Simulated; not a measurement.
# Fe16Al8B16, r2SCAN +U: a self-consistent calculation at fixed positions

Program: an electronic-structure code (development build), plane waves with its own PAW datasets. The cell is a slab in vacuum. It was generated, and needn't be a real material.

## Input

Lengths are in Å, energies in eV and positions fractional. Keys for the starting density, mixing and convergence are left out.

```yaml
crystal:
  lattice:
    - [5.754511, 0.0, 0.0]
    - [-0.01454, 2.949161, 0.0]
    - [0.0, 0.0, 36.223917]
  atoms:
    - { symbol: Fe, position: [0.722527, 0.009053, 0.011028] }
    - { symbol: Fe, position: [0.884563, 0.933538, 0.090698] }
    - { symbol: Fe, position: [0.983752, 0.930952, 0.176787] }
    - { symbol: Fe, position: [0.152124, 0.99062, 0.261294] }
    - { symbol: Fe, position: [0.299614, 0.999557, 0.3361] }
    - { symbol: Fe, position: [0.391863, 0.03619, 0.422538] }
    - { symbol: Fe, position: [0.482438, 0.96719, 0.503869] }
    - { symbol: Fe, position: [0.610759, 0.998611, 0.581603] }
    - { symbol: Fe, position: [0.438111, 0.064485, 0.068861] }
    - { symbol: Fe, position: [0.544987, 0.981599, 0.154367] }
    - { symbol: Fe, position: [0.667332, 0.952449, 0.234264] }
    - { symbol: Fe, position: [0.832022, 0.062434, 0.31166] }
    - { symbol: Fe, position: [0.919721, 0.012858, 0.40134] }
    - { symbol: Fe, position: [0.026295, 0.898499, 0.474774] }
    - { symbol: Fe, position: [0.186588, 0.054419, 0.552353] }
    - { symbol: Fe, position: [0.327364, 0.011569, 0.641932] }
    - { symbol: Al, position: [0.068723, 0.482984, 0.042134] }
    - { symbol: Al, position: [0.18554, 0.464686, 0.120182] }
    - { symbol: Al, position: [0.361952, 0.512456, 0.195581] }
    - { symbol: Al, position: [0.430182, 0.526407, 0.285521] }
    - { symbol: Al, position: [0.611631, 0.462086, 0.36611] }
    - { symbol: Al, position: [0.740362, 0.470272, 0.449527] }
    - { symbol: Al, position: [0.839966, 0.479445, 0.530569] }
    - { symbol: Al, position: [0.962912, 0.425183, 0.622125] }
    - { symbol: B, position: [0.704834, 0.465569, 0.057499] }
    - { symbol: B, position: [0.803376, 0.544362, 0.13424] }
    - { symbol: B, position: [0.968909, 0.495954, 0.223857] }
    - { symbol: B, position: [0.039733, 0.520045, 0.303253] }
    - { symbol: B, position: [0.171202, 0.511329, 0.385665] }
    - { symbol: B, position: [0.354339, 0.569944, 0.466663] }
    - { symbol: B, position: [0.420284, 0.544049, 0.54102] }
    - { symbol: B, position: [0.609218, 0.459642, 0.630507] }
    - { symbol: B, position: [0.44361, 0.553104, 0.021478] }
    - { symbol: B, position: [0.56811, 0.546334, 0.106871] }
    - { symbol: B, position: [0.699992, 0.474125, 0.18573] }
    - { symbol: B, position: [0.835263, 0.492495, 0.271776] }
    - { symbol: B, position: [0.927102, 0.548698, 0.345963] }
    - { symbol: B, position: [0.117376, 0.467607, 0.425238] }
    - { symbol: B, position: [0.246653, 0.45879, 0.518978] }
    - { symbol: B, position: [0.395798, 0.486746, 0.591115] }
kpoints:
  mp_grid: { grid: [3, 6, 1], shift: [0.5, 0.5, 0.0] }
magnetization:
  spin_polarized: false
scf:
  occupations: { method: fermi_dirac }
  lower_state_search: "off"
hamiltonian:
  pseudopotentials: { kind: paw }
  xc: r2scan
  hubbard: { projectors: atomic, sites: [{ species: Fe, l: d, u_eff: 6.99 }] }
basis:
  ecutwfc: 500
```

## Result

- Free energy: -78498.9077 eV per cell, -1962.4727 eV per atom (its zero depends on the PAW datasets)
- Energy extrapolated to zero smearing: -78498.7256 eV per cell
- Valence electrons: 328
- k-points at the start of the run: 9
- Spin: not polarised

Electrons near each atom are the smooth valence density's integral over a sphere (radii in Å: Fe 1.40, Al 1.40, B 1.15). The spheres may overlap, only waves up to 11 Å⁻¹ are summed, and the values aren't ionic charges.

| Atom | Electrons |
|---|---|
| Fe 1 | 15.69 |
| Fe 2 | 16.37 |
| Fe 3 | 16.06 |
| Fe 4 | 16.20 |
| Fe 5 | 15.85 |
| Fe 6 | 16.13 |
| Fe 7 | 16.72 |
| Fe 8 | 16.30 |
| Fe 9 | 16.29 |
| Fe 10 | 16.60 |
| Fe 11 | 16.05 |
| Fe 12 | 17.12 |
| Fe 13 | 16.37 |
| Fe 14 | 16.12 |
| Fe 15 | 16.75 |
| Fe 16 | 15.59 |
| Al 17 | 2.30 |
| Al 18 | 2.33 |
| Al 19 | 2.57 |
| Al 20 | 2.53 |
| Al 21 | 2.47 |
| Al 22 | 2.54 |
| Al 23 | 2.23 |
| Al 24 | 2.08 |
| B 25 | 3.12 |
| B 26 | 3.20 |
| B 27 | 2.85 |
| B 28 | 3.69 |
| B 29 | 3.24 |
| B 30 | 3.02 |
| B 31 | 4.06 |
| B 32 | 2.78 |
| B 33 | 2.61 |
| B 34 | 3.17 |
| B 35 | 3.17 |
| B 36 | 3.31 |
| B 37 | 3.27 |
| B 38 | 3.53 |
| B 39 | 4.12 |
| B 40 | 3.15 |

Eigenvalues of the Hubbard occupation matrices (for one spin):

- Fe 1 3d: 0.06 0.84 0.87 0.93 0.95
- Fe 2 3d: 0.24 0.82 0.89 0.90 0.94
- Fe 3 3d: 0.16 0.79 0.90 0.93 0.93
- Fe 4 3d: 0.20 0.82 0.86 0.94 0.94
- Fe 5 3d: 0.10 0.85 0.89 0.92 0.94
- Fe 6 3d: 0.19 0.79 0.88 0.93 0.94
- Fe 7 3d: 0.29 0.83 0.85 0.91 0.94
- Fe 8 3d: 0.19 0.84 0.86 0.89 0.96
- Fe 9 3d: 0.19 0.83 0.87 0.91 0.94
- Fe 10 3d: 0.57 0.71 0.81 0.91 0.92
- Fe 11 3d: 0.17 0.85 0.88 0.90 0.94
- Fe 12 3d: 0.70 0.73 0.78 0.87 0.88
- Fe 13 3d: 0.21 0.77 0.90 0.92 0.95
- Fe 14 3d: 0.37 0.78 0.88 0.89 0.92
- Fe 15 3d: 0.37 0.76 0.88 0.89 0.94
- Fe 16 3d: 0.06 0.81 0.85 0.94 0.97

Long-wave Fourier components of the smooth valence density, as its integral over the cell times exp(-iG·r), in electrons:

| h k l | d, Å | Re | Im |
|---|---|---|---|
| 0 0 1 | 36.224 | -65.8 | -125 |
| 0 0 2 | 18.112 | 37.8 | -50.0 |
| 0 0 3 | 12.075 | -7.31 | -0.50 |
| 0 0 4 | 9.056 | -3.10 | -31.3 |
| 0 0 5 | 7.245 | 6.29 | -18.9 |
| 0 0 6 | 6.037 | -2.54 | 0.91 |
| 1 0 0 | 5.754 | -12.2 | 1.78 |
| 1 0 1 | 5.683 | 19.7 | 24.7 |
| 1 0 -1 | 5.683 | -22.7 | 73.1 |
| 1 0 2 | 5.484 | -11.3 | 26.5 |
| 1 0 -2 | 5.484 | -35.4 | -40.3 |
| 1 0 3 | 5.195 | 4.45 | -3.96 |
| 1 0 -3 | 5.195 | -6.68 | 7.09 |
| 0 0 7 | 5.175 | 3.47 | -12.3 |

This state isn't known to be the ground state.
